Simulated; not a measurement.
# Ca5S3CuO2Cl2, a composed functional: a self-consistent calculation at fixed positions

Program: an electronic-structure code (development build), plane waves with its own PAW datasets. The cell is a stack of two films. It was generated, and needn't be a real material.

## Input

Lengths are in Å, energies in eV and positions fractional. Keys for the starting density, mixing and convergence are left out.

```yaml
crystal:
  lattice:
    - [4.050334, -0.040105, -0.038063]
    - [-0.040105, 4.061435, 0.020916]
    - [-0.162795, 0.089455, 17.427139]
  atoms:
    - { symbol: Ca, position: [0.598935, 0.988864, 0.088166] }
    - { symbol: Ca, position: [0.117829, 0.478025, 0.264353] }
    - { symbol: Ca, position: [0.617318, 0.999395, 0.436432] }
    - { symbol: S, position: [0.115482, 0.459545, 0.084274] }
    - { symbol: S, position: [0.605635, 0.9529, 0.260648] }
    - { symbol: S, position: [0.129044, 0.483817, 0.434248] }
    - { symbol: Cu, position: [0.127649, 0.930036, 0.766112] }
    - { symbol: O, position: [0.636092, 0.937133, 0.765449] }
    - { symbol: O, position: [0.14569, 0.41369, 0.768241] }
    - { symbol: Ca, position: [0.651674, 0.40518, 0.852887] }
    - { symbol: Ca, position: [0.609668, 0.39482, 0.677795] }
    - { symbol: Cl, position: [0.122378, 0.919559, 0.610913] }
    - { symbol: Cl, position: [0.144272, 0.934107, 0.925045] }
kpoints:
  mp_grid: { grid: [5, 5, 1], shift: [0.0, 0.5, 0.5] }
magnetization:
  spin_polarized: false
scf:
  occupations: { method: gaussian, width: 0.121 }
  lower_state_search: "off"
hamiltonian:
  pseudopotentials: { kind: paw }
  xc:
    exchange: { pbe: { weight: 1.0, kappa: 0.86, mu: 0.1251 } }
    correlation: pbesol
basis:
  ecutwfc: 420
```

## Result

- Free energy: -21483.4836 eV per cell, -1652.5757 eV per atom (its zero depends on the PAW datasets)
- Energy extrapolated to zero smearing: -21483.4703 eV per cell
- Valence electrons: 113
- k-points at the start of the run: 13
- Spin: not polarised

Electrons near each atom are the smooth valence density's integral over a sphere (radii in Å: Ca 1.40, S 1.32, Cu 1.40, O 0.95, Cl 1.28). The spheres may overlap, only waves up to 11 Å⁻¹ are summed, and the values aren't ionic charges.

| Atom | Electrons |
|---|---|
| Ca 1 | 8.39 |
| Ca 2 | 8.41 |
| Ca 3 | 8.38 |
| S 4 | 5.29 |
| S 5 | 5.32 |
| S 6 | 5.30 |
| Cu 7 | 18.81 |
| O 8 | 5.61 |
| O 9 | 5.61 |
| Ca 10 | 8.40 |
| Ca 11 | 8.40 |
| Cl 12 | 6.19 |
| Cl 13 | 6.18 |

Long-wave Fourier components of the smooth valence density, as its integral over the cell times exp(-iG·r), in electrons:

| h k l | d, Å | Re | Im |
|---|---|---|---|
| 0 0 1 | 17.424 | 3.35 | 24.7 |
| 0 0 2 | 8.712 | -30.1 | 6.58 |
| 0 0 3 | 5.808 | -6.85 | -28.1 |
| 0 0 4 | 4.356 | 14.4 | -6.23 |
| 0 1 0 | 4.061 | 15.4 | 1.69 |
| 1 0 0 | 4.049 | 5.34 | -8.35 |
| 0 1 1 | 3.963 | -0.60 | 10.4 |
| 1 0 -1 | 3.960 | -5.63 | -7.75 |
| 0 1 -1 | 3.946 | 3.11 | -10.5 |
| 1 0 1 | 3.928 | 7.25 | 6.07 |
| 1 0 -2 | 3.698 | -9.49 | 5.45 |
| 0 1 2 | 3.695 | -0.56 | -1.98 |
| 0 1 -2 | 3.667 | -0.18 | -1.29 |
| 1 0 2 | 3.646 | -7.62 | 11.2 |

This state isn't known to be the ground state.
